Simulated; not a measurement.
# KCrS2, r2SCAN: a self-consistent calculation at fixed positions

Program: an electronic-structure code (development build), plane waves with its own PAW datasets. The cell is a known structure type with other elements put in, then strained and with its atoms displaced. It was generated, and needn't be a real material.

## Input

Lengths are in Å, energies in eV and positions fractional. Keys for the starting density, mixing and convergence are left out.

```yaml
crystal:
  lattice:
    - [1.889782, 3.27369, 0.014073]
    - [-1.929852, 3.296825, 0.018547]
    - [-1.924592, 1.140735, 7.041959]
  atoms:
    - { symbol: K, position: [0.00117, 0.923396, 0.95189] }
    - { symbol: Cr, position: [0.535229, 0.940441, 0.525267] }
    - { symbol: S, position: [0.225638, 0.542664, 0.691204] }
    - { symbol: S, position: [0.786916, 0.494936, 0.334288] }
kpoints:
  mp_grid: { grid: [6, 6, 3], shift: [0.5, 0.0, 0.5] }
magnetization:
  spin_polarized: false
scf:
  occupations: { method: fermi_dirac }
  lower_state_search: "off"
hamiltonian:
  pseudopotentials: { kind: paw }
  xc: r2scan
basis:
  ecutwfc: 500
```

## Result

- Free energy: -6738.6207 eV per cell, -1684.6552 eV per atom (its zero depends on the PAW datasets)
- Energy extrapolated to zero smearing: -6738.5053 eV per cell
- Valence electrons: 35
- k-points at the start of the run: 54
- Spin: not polarised

Electrons near each atom are the smooth valence density's integral over a sphere (radii in Å: K 1.40, Cr 1.40, S 1.32). The spheres may overlap, only waves up to 11 Å⁻¹ are summed, and the values aren't ionic charges.

| Atom | Electrons |
|---|---|
| K 1 | 7.94 |
| Cr 2 | 13.13 |
| S 3 | 5.44 |
| S 4 | 5.27 |

Long-wave Fourier components of the smooth valence density, as the integral over the cell of the density times exp(-iG·r), in electrons:

| h k l | d, Å | Re | Im |
|---|---|---|---|
| 0 0 1 | 7.034 | -9.72 | 4.70 |
| 0 0 2 | 3.517 | 10.1 | 0.75 |
| 0 1 1 | 3.283 | -3.95 | 1.32 |
| 1 0 0 | 3.247 | -2.98 | 2.03 |
| 1 1 0 | 3.241 | -5.10 | 1.05 |
| 0 1 0 | 3.160 | 7.94 | 6.72 |
| 1 1 1 | 3.145 | 8.43 | 4.86 |
| 1 0 -1 | 3.134 | 9.04 | -2.45 |
| 0 1 2 | 2.818 | 14.5 | 3.78 |
| 1 0 1 | 2.792 | 16.4 | -2.38 |
| 1 1 -1 | 2.776 | 17.2 | 3.23 |
| 1 1 2 | 2.605 | -3.24 | 4.18 |
| 0 1 -1 | 2.600 | -0.72 | -3.60 |
| 1 0 -2 | 2.588 | -2.33 | -2.93 |

This state isn't known to be the ground state. Spin polarisation was switched off, and a magnetic state may lie much lower.
